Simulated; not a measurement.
# Na5SCoO2, r2SCAN: a self-consistent calculation at fixed positions

Program: an electronic-structure code (development build), plane waves with its own PAW datasets. The cell is a slab in vacuum. It was generated, and needn't be a real material.

## Input

Lengths are in Å, energies in eV and positions fractional. Keys for the starting density, mixing and convergence are left out.

```yaml
crystal:
  lattice:
    - [4.468106, 0.0, 0.0]
    - [0.015325, 7.81937, 0.0]
    - [0.0, 0.0, 19.3180684]
  atoms:
    - { symbol: Na, position: [0.005772, 0.50165, 0.4427259] }
    - { symbol: S, position: [0.510324, 0.494845, 0.55999742] }
    - { symbol: Na, position: [0.490115, 0.249634, 0.44499768] }
    - { symbol: Na, position: [0.985095, 0.250622, 0.55857245] }
    - { symbol: Na, position: [0.510753, 0.747674, 0.44524958] }
    - { symbol: Na, position: [0.014736, 0.74387, 0.55496548] }
    - { symbol: Co, position: [0.00525, 0.995692, 0.44440746] }
    - { symbol: O, position: [0.004208, 0.209225, 0.44602403] }
    - { symbol: O, position: [0.994402, 0.775472, 0.44000258] }
kpoints:
  mp_grid: { grid: [4, 3, 1], shift: [0.0, 0.5, 0.0] }
magnetization:
  spin_polarized: false
scf:
  occupations: { method: fermi_dirac }
  lower_state_search: "off"
hamiltonian:
  pseudopotentials: { kind: paw }
  xc: r2scan
efield:
  axis: 3
  dipole_correction: true
basis:
  ecutwfc: 500
```

## Result

- Free energy: -14619.9667 eV per cell, -1624.4407 eV per atom (its zero depends on the PAW datasets)
- Energy extrapolated to zero smearing: -14619.8290 eV per cell
- Valence electrons: 80
- k-points at the start of the run: 7
- Spin: not polarised

Electrons near each atom are the smooth valence density's integral over a sphere (radii in Å: Na 1.40, S 1.32, Co 1.39, O 0.95). The spheres may overlap, only waves up to 11 Å⁻¹ are summed, and the values aren't ionic charges.

| Atom | Electrons |
|---|---|
| Na 1 | 8.43 |
| S 2 | 5.22 |
| Na 3 | 8.40 |
| Na 4 | 8.31 |
| Na 5 | 8.42 |
| Na 6 | 8.30 |
| Co 7 | 17.80 |
| O 8 | 5.77 |
| O 9 | 5.74 |

Long-wave Fourier components of the smooth valence density, as its integral over the cell times exp(-iG·r), in electrons:

| h k l | d, Å | Re | Im |
|---|---|---|---|
| 0 0 1 | 19.318 | -74.3 | -10.7 |
| 0 0 2 | 9.659 | 58.5 | 19.8 |
| 0 1 0 | 7.819 | 4.20 | 0.48 |
| 0 1 1 | 7.248 | -3.38 | -6.24 |
| 0 1 -1 | 7.248 | -4.73 | 5.36 |
| 0 0 3 | 6.439 | -36.0 | -26.0 |
| 0 1 2 | 6.077 | 2.46 | 10.7 |
| 0 1 -2 | 6.077 | 4.72 | -10.0 |
| 0 1 3 | 4.971 | -1.52 | -13.0 |
| 0 1 -3 | 4.971 | -3.96 | 12.7 |
| 0 0 4 | 4.830 | 11.0 | 28.6 |
| 1 0 0 | 4.468 | 28.7 | -0.38 |
| 1 0 1 | 4.353 | -27.1 | -2.53 |
| 1 0 -1 | 4.353 | -26.4 | 3.25 |

This state isn't known to be the ground state.
